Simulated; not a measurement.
# CdPr, a composed functional: a self-consistent calculation at fixed positions

Program: an electronic-structure code (development build), plane waves with its own PAW datasets. The cell is a known structure type with other elements put in, then strained and with its atoms displaced. It was generated, and needn't be a real material.

## Input

Lengths are in Å, energies in eV and positions fractional. Keys for the starting density, mixing and convergence are left out.

```yaml
crystal:
  lattice:
    - [3.963729, 0.026593, -0.014477]
    - [0.026593, 3.816115, -0.0813]
    - [-0.014477, -0.0813, 4.005193]
  atoms:
    - { symbol: Cd, position: [0.522373, 0.48983, 0.539482] }
    - { symbol: Pr, position: [0.013985, 0.990343, 0.995599] }
kpoints:
  mp_grid: { grid: [5, 5, 5], shift: [0.0, 0.5, 0.5] }
magnetization:
  spin_polarized: false
scf:
  occupations: { method: fermi_dirac }
  lower_state_search: "off"
hamiltonian:
  pseudopotentials: { kind: paw }
  xc:
    exchange: { pbe: { weight: 1.0, kappa: 0.559, mu: 0.2095 } }
    correlation: pbe
basis:
  ecutwfc: 420
```

## Result

- Free energy: -15156.5976 eV per cell, -7578.2988 eV per atom (its zero depends on the PAW datasets)
- Energy extrapolated to zero smearing: -15156.3307 eV per cell
- Valence electrons: 33
- k-points at the start of the run: 63
- Spin: not polarised

Electrons near each atom are the smooth valence density's integral over a sphere (radii in Å: Cd 1.40, Pr 1.40). The spheres may overlap, only waves up to 11 Å⁻¹ are summed, and the values aren't ionic charges.

| Atom | Electrons |
|---|---|
| Cd 1 | 18.77 |
| Pr 2 | 10.36 |

Long-wave Fourier components of the smooth valence density, as its integral over the cell times exp(-iG·r), in electrons:

| h k l | d, Å | Re | Im |
|---|---|---|---|
| 0 0 1 | 4.003 | -7.58 | 4.12 |
| 1 0 0 | 3.963 | -7.94 | 1.54 |
| 0 1 0 | 3.813 | -8.07 | -0.54 |
| 1 0 -1 | 2.826 | 17.9 | 0.79 |
| 0 1 -1 | 2.820 | 17.3 | 4.12 |
| 1 0 1 | 2.807 | 16.9 | -5.16 |
| 1 1 0 | 2.767 | 17.6 | -1.11 |
| 1 -1 0 | 2.730 | 17.1 | -3.26 |
| 0 1 1 | 2.705 | 17.0 | -1.86 |
| 1 1 -1 | 2.314 | -6.96 | -2.04 |
| 1 -1 1 | 2.282 | -6.03 | 4.22 |
| 1 1 1 | 2.240 | -6.47 | 3.33 |
| 1 -1 -1 | 2.229 | -7.04 | -1.04 |
| 0 0 2 | 2.001 | 10.6 | -4.24 |

This state isn't known to be the ground state.
